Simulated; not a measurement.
# Zn2W2O8, a composed functional: a self-consistent calculation at fixed positions

Program: an electronic-structure code (development build), plane waves with its own PAW datasets. The cell is strained, with displaced atoms. It was generated, and needn't be a real material.

## Input

Lengths are in Å, energies in eV and positions fractional. Keys for the starting density, mixing and convergence are left out.

```yaml
crystal:
  lattice:
    - [4.72030263, -0.03174308, -0.00396032]
    - [-0.03869147, 5.75632218, 0.02231252]
    - [-0.05886281, 0.01958476, 4.98465414]
  atoms:
    - { symbol: Zn, position: [0.48954158, 0.69648707, 0.28047283] }
    - { symbol: Zn, position: [0.49964782, 0.30267464, 0.75427395] }
    - { symbol: W, position: [0.97923891, 0.18798887, 0.25577111] }
    - { symbol: W, position: [0.0155182, 0.82317697, 0.75076285] }
    - { symbol: O, position: [0.24735236, 0.35919338, 0.39920679] }
    - { symbol: O, position: [0.7778487, 0.34669264, 0.10546136] }
    - { symbol: O, position: [0.72373024, 0.66257616, 0.6324152] }
    - { symbol: O, position: [0.23793038, 0.65415522, 0.8620283] }
    - { symbol: O, position: [0.19461678, 0.90472203, 0.48389125] }
    - { symbol: O, position: [0.81834464, 0.86856517, 0.02223266] }
    - { symbol: O, position: [0.78908859, 0.08485664, 0.53529465] }
    - { symbol: O, position: [0.20566716, 0.12436827, 0.98172996] }
kpoints:
  mp_grid: { grid: [4, 3, 4], shift: [0.5, 0.0, 0.0] }
magnetization:
  spin_polarized: false
scf:
  occupations: { method: gaussian, width: 0.2098 }
  lower_state_search: "off"
hamiltonian:
  pseudopotentials: { kind: paw }
  xc:
    exchange: { pbe: { weight: 1.0, kappa: 0.505, mu: 0.2046 } }
    correlation: { pbe: { weight: 1.0, beta: 0.0654 } }
basis:
  ecutwfc: 420
```

## Result

- Free energy: -31831.2909 eV per cell, -2652.6076 eV per atom (its zero depends on the PAW datasets)
- Energy extrapolated to zero smearing: -31831.2909 eV per cell
- Valence electrons: 100
- k-points at the start of the run: 24
- Spin: not polarised

Electrons near each atom are the smooth valence density's integral over a sphere (radii in Å: Zn 1.40, W 1.40, O 0.95). The spheres may overlap, only waves up to 11 Å⁻¹ are summed, and the values aren't ionic charges.

| Atom | Electrons |
|---|---|
| Zn 1 | 10.99 |
| Zn 2 | 11.09 |
| W 3 | 15.47 |
| W 4 | 16.22 |
| O 5 | 5.81 |
| O 6 | 6.21 |
| O 7 | 5.83 |
| O 8 | 6.14 |
| O 9 | 6.05 |
| O 10 | 5.96 |
| O 11 | 5.90 |
| O 12 | 5.86 |

Long-wave Fourier components of the smooth valence density, as its integral over the cell times exp(-iG·r), in electrons:

| h k l | d, Å | Re | Im |
|---|---|---|---|
| 0 1 0 | 5.756 | 6.79 | 0.66 |
| 0 0 1 | 4.984 | -2.24 | 2.38 |
| 1 0 0 | 4.720 | 7.74 | -0.62 |
| 0 1 1 | 3.782 | -8.99 | -1.54 |
| 0 1 -1 | 3.754 | 7.39 | -2.60 |
| 1 -1 0 | 3.674 | 16.8 | 1.24 |
| 1 1 0 | 3.626 | 18.1 | 0.41 |
| 1 0 -1 | 3.449 | 2.00 | 2.09 |
| 1 0 1 | 3.406 | 4.22 | -0.01 |
| 1 -1 -1 | 2.978 | -29.6 | -5.41 |
| 1 1 -1 | 2.939 | 26.1 | 0.38 |
| 1 -1 1 | 2.937 | 27.0 | -2.36 |
| 1 1 1 | 2.925 | -28.8 | 1.06 |
| 0 2 0 | 2.878 | -24.6 | 1.20 |

This state isn't known to be the ground state.
